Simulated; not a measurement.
# Ag2Ce2, PBE: a self-consistent calculation at fixed positions

Program: an electronic-structure code (development build), plane waves with its own PAW datasets. The cell matches entry 1509185 of the Crystallography Open Database, at 1.008 times its volume per atom.

## Input

Lengths are in Å, energies in eV and positions fractional. Keys for the starting density, mixing and convergence are left out.

```yaml
crystal:
  lattice:
    - [3.81050598, 0.0, 3.81050598]
    - [0.0, 3.81050598, 0.0]
    - [3.81050598, 0.0, -3.81050598]
  atoms:
    - { symbol: Ag, position: [0.0, 0.0, 0.0] }
    - { symbol: Ag, position: [0.5, 0.0, 0.5] }
    - { symbol: Ce, position: [0.0, 0.5, 0.5], spin: 1.0 }
    - { symbol: Ce, position: [0.5, 0.5, 0.0], spin: 1.0 }
kpoints:
  mp_grid: { grid: [4, 5, 4], shift: [0.0, 0.5, 0.0] }
magnetization:
  spin_polarized: true
scf:
  occupations: { method: fermi_dirac }
hamiltonian:
  pseudopotentials: { kind: paw }
  xc: pbe
basis:
  ecutwfc: 420
```

## Result

- Free energy: -28332.7856 eV per cell, -7083.1964 eV per atom (its zero depends on the PAW datasets)
- Energy extrapolated to zero smearing: -28332.5241 eV per cell
- Valence electrons: 62
- k-points at the start of the run: 42 (the crystal's symmetry wasn't imposed)
- Spin: collinear
- Total spin moment of the cell: about 2.4 μB

Electrons near each atom are the smooth valence density's integral over a sphere (radii in Å: Ag 1.40, Ce 1.40). The spheres may overlap, only waves up to 11 Å⁻¹ are summed, and the values aren't ionic charges. The spin moments are the program's own, from other spheres that don't overlap.

| Atom | Electrons | Spin moment, μB |
|---|---|---|
| Ag 1 | 18.06 | 0.02 |
| Ag 2 | 18.06 | 0.02 |
| Ce 3 | 9.28 | 1.04 |
| Ce 4 | 9.28 | 1.04 |

Long-wave Fourier components of the smooth valence density, as its integral over the cell times exp(-iG·r), in electrons:

| h k l | d, Å | Re | Im |
|---|---|---|---|
| 1 0 1 | 3.811 | 16.6 | 0.00 |
| 1 0 -1 | 3.811 | 16.6 | 0.00 |
| 0 1 0 | 3.811 | 16.6 | 0.00 |
| 0 0 2 | 2.694 | 30.6 | 0.00 |
| 1 1 1 | 2.694 | 30.6 | 0.00 |
| 1 1 -1 | 2.694 | 30.6 | 0.00 |
| 1 -1 1 | 2.694 | 30.6 | 0.00 |
| 1 -1 -1 | 2.694 | 30.6 | 0.00 |
| 2 0 0 | 2.694 | 30.6 | 0.00 |
| 0 1 2 | 2.200 | 14.0 | 0.00 |
| 0 1 -2 | 2.200 | 14.0 | 0.00 |
| 2 1 0 | 2.200 | 14.0 | 0.00 |
| 2 -1 0 | 2.200 | 14.0 | 0.00 |
| 2 0 2 | 1.905 | 18.0 | 0.00 |

This state isn't known to be the ground state. An open f shell has many self-consistent states, and a run often ends in a higher one.
